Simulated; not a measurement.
# Ca4Os2As4, a composed functional: a self-consistent calculation at fixed positions

Program: an electronic-structure code (development build), plane waves with its own PAW datasets. The cell is a known structure type with other elements put in, at an estimated volume. It was generated, and needn't be a real material.

## Input

Lengths are in Å, energies in eV and positions fractional. Keys for the starting density, mixing and convergence are left out.

```yaml
crystal:
  lattice:
    - [4.23562245, 0.0, 0.0]
    - [2.11781173, -8.09888762, 0.0]
    - [0.0, 0.0, -7.00831093]
  atoms:
    - { symbol: Ca, position: [0.30024, 0.39952, 0.4339] }
    - { symbol: Ca, position: [0.69976, 0.60048, 0.9339] }
    - { symbol: Ca, position: [0.46813, 0.06374, 0.77097] }
    - { symbol: Ca, position: [0.53187, 0.93626, 0.27097] }
    - { symbol: Os, position: [0.09918, 0.80164, 0.60716] }
    - { symbol: Os, position: [0.90082, 0.19836, 0.10716] }
    - { symbol: As, position: [0.06407, 0.87186, 0.98353] }
    - { symbol: As, position: [0.93593, 0.12814, 0.48353] }
    - { symbol: As, position: [0.32003, 0.35994, 0.99999] }
    - { symbol: As, position: [0.67997, 0.64006, 0.49999] }
kpoints:
  mp_grid: { grid: [5, 3, 3], shift: [0.5, 0.5, 0.5] }
magnetization:
  spin_polarized: false
scf:
  occupations: { method: gaussian, width: 0.1273 }
  lower_state_search: "off"
hamiltonian:
  pseudopotentials: { kind: paw }
  xc:
    exchange: { pbe: { weight: 1.0, kappa: 0.902, mu: 0.1365 } }
    correlation: { pbe: { weight: 1.0, beta: 0.0687 } }
basis:
  ecutwfc: 420
```

## Result

- Free energy: -48949.9845 eV per cell, -4894.9985 eV per atom (its zero depends on the PAW datasets)
- Energy extrapolated to zero smearing: -48949.9632 eV per cell
- Valence electrons: 132
- k-points at the start of the run: 16
- Spin: not polarised

Electrons near each atom are the smooth valence density's integral over a sphere (radii in Å: Ca 1.40, Os 1.40, As 1.40). The spheres may overlap, only waves up to 11 Å⁻¹ are summed, and the values aren't ionic charges.

| Atom | Electrons |
|---|---|
| Ca 1 | 8.44 |
| Ca 2 | 8.44 |
| Ca 3 | 8.53 |
| Ca 4 | 8.53 |
| Os 5 | 14.57 |
| Os 6 | 14.57 |
| As 7 | 14.07 |
| As 8 | 14.07 |
| As 9 | 14.11 |
| As 10 | 14.11 |

Long-wave Fourier components of the smooth valence density, as its integral over the cell times exp(-iG·r), in electrons:

| h k l | d, Å | Re | Im |
|---|---|---|---|
| 0 1 0 | 8.099 | 13.1 | 0.00 |
| 0 1 1 | 5.300 | -15.2 | -13.2 |
| 0 1 -1 | 5.300 | 15.2 | -13.2 |
| 1 1 0 | 4.098 | 12.7 | 0.00 |
| 1 0 0 | 4.098 | 12.7 | 0.00 |
| 0 2 0 | 4.049 | -9.96 | 0.00 |
| 1 1 1 | 3.538 | -6.16 | 8.48 |
| 1 1 -1 | 3.538 | 6.16 | 8.48 |
| 1 0 1 | 3.538 | 6.16 | -8.48 |
| 1 0 -1 | 3.538 | -6.16 | -8.48 |
| 0 2 1 | 3.506 | 3.77 | 21.6 |
| 0 2 -1 | 3.506 | -3.77 | 21.6 |
| 0 0 2 | 3.504 | 44.6 | -3.12 |
| 1 2 0 | 3.333 | 22.2 | 0.00 |

This state isn't known to be the ground state.
